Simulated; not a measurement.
# TmBi2Ge2, a composed functional: a self-consistent calculation at fixed positions

Program: an electronic-structure code (development build), plane waves with its own PAW datasets. The cell is a known structure type with other elements put in, at an estimated volume. It was generated, and needn't be a real material.

## Input

Lengths are in Å, energies in eV and positions fractional. Keys for the starting density, mixing and convergence are left out.

```yaml
crystal:
  lattice:
    - [0.0, 4.78474177, 0.0]
    - [4.78474177, 0.0, 0.0]
    - [2.39237139, 2.39237139, -5.57783393]
  atoms:
    - { symbol: Tm, position: [0.0, 0.0, 0.0] }
    - { symbol: Bi, position: [0.75, 0.25, 0.5] }
    - { symbol: Bi, position: [0.25, 0.75, 0.5] }
    - { symbol: Ge, position: [0.375, 0.375, 0.25] }
    - { symbol: Ge, position: [0.625, 0.625, 0.75] }
kpoints:
  mp_grid: { grid: [4, 4, 3], shift: [0.5, 0.5, 0.5] }
magnetization:
  spin_polarized: false
scf:
  occupations: { method: gaussian, width: 0.1683 }
hamiltonian:
  pseudopotentials: { kind: paw }
  xc: { exchange: r2scan, correlation: pbesol }
basis:
  ecutwfc: 500
```

## Result

- Free energy: -46399.5567 eV per cell, -9279.9113 eV per atom (its zero depends on the PAW datasets)
- Energy extrapolated to zero smearing: -46399.4659 eV per cell
- Valence electrons: 81
- k-points at the start of the run: 24 (the crystal's symmetry wasn't imposed)
- Spin: not polarised

Electrons near each atom are the smooth valence density's integral over a sphere (radii in Å: Tm 1.40, Bi 1.40, Ge 1.40). The spheres may overlap, only waves up to 11 Å⁻¹ are summed, and the values aren't ionic charges.

| Atom | Electrons |
|---|---|
| Tm 1 | 20.83 |
| Bi 2 | 13.03 |
| Bi 3 | 13.03 |
| Ge 4 | 13.05 |
| Ge 5 | 13.05 |

Long-wave Fourier components of the smooth valence density, as its integral over the cell times exp(-iG·r), in electrons:

| h k l | d, Å | Re | Im |
|---|---|---|---|
| 0 0 1 | 5.578 | -4.25 | 0.00 |
| 0 1 1 | 4.397 | 2.32 | 0.00 |
| 1 0 1 | 4.397 | 2.32 | 0.00 |
| 0 1 0 | 4.397 | 2.31 | 0.00 |
| 1 0 0 | 4.397 | 2.31 | 0.00 |
| 1 -1 0 | 3.383 | 19.7 | 0.00 |
| 1 1 1 | 3.383 | 19.7 | 0.00 |
| 0 1 2 | 2.936 | 29.2 | 0.00 |
| 1 0 2 | 2.936 | 29.2 | 0.00 |
| 0 1 -1 | 2.936 | 29.2 | 0.00 |
| 1 0 -1 | 2.936 | 29.2 | 0.00 |
| 1 1 2 | 2.893 | 30.7 | 0.00 |
| 1 -1 1 | 2.893 | 30.7 | 0.00 |
| 1 -1 -1 | 2.893 | 30.7 | 0.00 |

This state isn't known to be the ground state.
